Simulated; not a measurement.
# O2N2H4, r2SCAN: a self-consistent calculation at fixed positions

Program: an electronic-structure code (development build), plane waves with its own PAW datasets. The system is an isolated atom, molecule or cluster in a periodic box.

## Input

Lengths are in Å, energies in eV and positions fractional. Keys for the starting density, mixing and convergence are left out.

```yaml
crystal:
  lattice:
    - [11.494079, 0.0, 0.0]
    - [0.0, 11.443271, 0.0]
    - [0.0, 0.0, 10.904891]
  atoms:
    - { symbol: O, position: [0.405730944, 0.485898538, 0.404575604] }
    - { symbol: "N", position: [0.483293427, 0.539302633, 0.485287791] }
    - { symbol: "N", position: [0.583547652, 0.46431268, 0.490523517] }
    - { symbol: O, position: [0.434908764, 0.540959142, 0.594466403] }
    - { symbol: H, position: [0.383836985, 0.408618462, 0.442404167] }
    - { symbol: H, position: [0.550902835, 0.385541212, 0.518890815] }
    - { symbol: H, position: [0.616163015, 0.455857415, 0.407291512] }
    - { symbol: H, position: [0.388427296, 0.614458788, 0.595424396] }
kpoints:
  mp_grid: { grid: [1, 1, 1], shift: [0.0, 0.0, 0.0] }
magnetization:
  spin_polarized: false
scf:
  occupations: { method: fixed }
  lower_state_search: "off"
hamiltonian:
  pseudopotentials: { kind: paw }
  xc: r2scan
basis:
  ecutwfc: 500
```

## Result

- Free energy: -1966.0092 eV per cell, -245.7511 eV per atom (its zero depends on the PAW datasets)
- Valence electrons: 26
- k-points at the start of the run: 1
- Spin: not polarised

Electrons near each atom are the smooth valence density's integral over a sphere (radii in Å: O 0.95, N 1.02, H 0.66). The spheres may overlap, only waves up to 11 Å⁻¹ are summed, and the values aren't ionic charges.

| Atom | Electrons |
|---|---|
| O 1 | 5.97 |
| N 2 | 5.86 |
| N 3 | 5.53 |
| O 4 | 6.09 |
| H 5 | 0.97 |
| H 6 | 0.96 |
| H 7 | 1.02 |
| H 8 | 0.98 |

Long-wave Fourier components of the smooth valence density, as its integral over the cell times exp(-iG·r), in electrons:

| h k l | d, Å | Re | Im |
|---|---|---|---|
| 1 0 0 | 11.494 | -22.4 | -3.91 |
| 0 1 0 | 11.443 | -24.2 | 0.39 |
| 0 0 1 | 10.905 | -22.7 | -0.99 |
| 1 1 0 | 8.110 | 22.1 | 3.13 |
| 1 -1 0 | 8.110 | 19.6 | 4.27 |
| 1 0 1 | 7.911 | 19.4 | 3.35 |
| 1 0 -1 | 7.911 | 19.8 | 2.23 |
| 0 1 1 | 7.894 | 19.6 | 0.87 |
| 0 1 -1 | 7.894 | 22.6 | -1.28 |
| 1 1 1 | 6.507 | -17.8 | -2.27 |
| 1 1 -1 | 6.507 | -20.9 | -2.23 |
| 1 -1 1 | 6.507 | -18.1 | -4.28 |
| 1 -1 -1 | 6.507 | -16.1 | -1.77 |
| 2 0 0 | 5.747 | 13.4 | 6.35 |

This state isn't known to be the ground state.
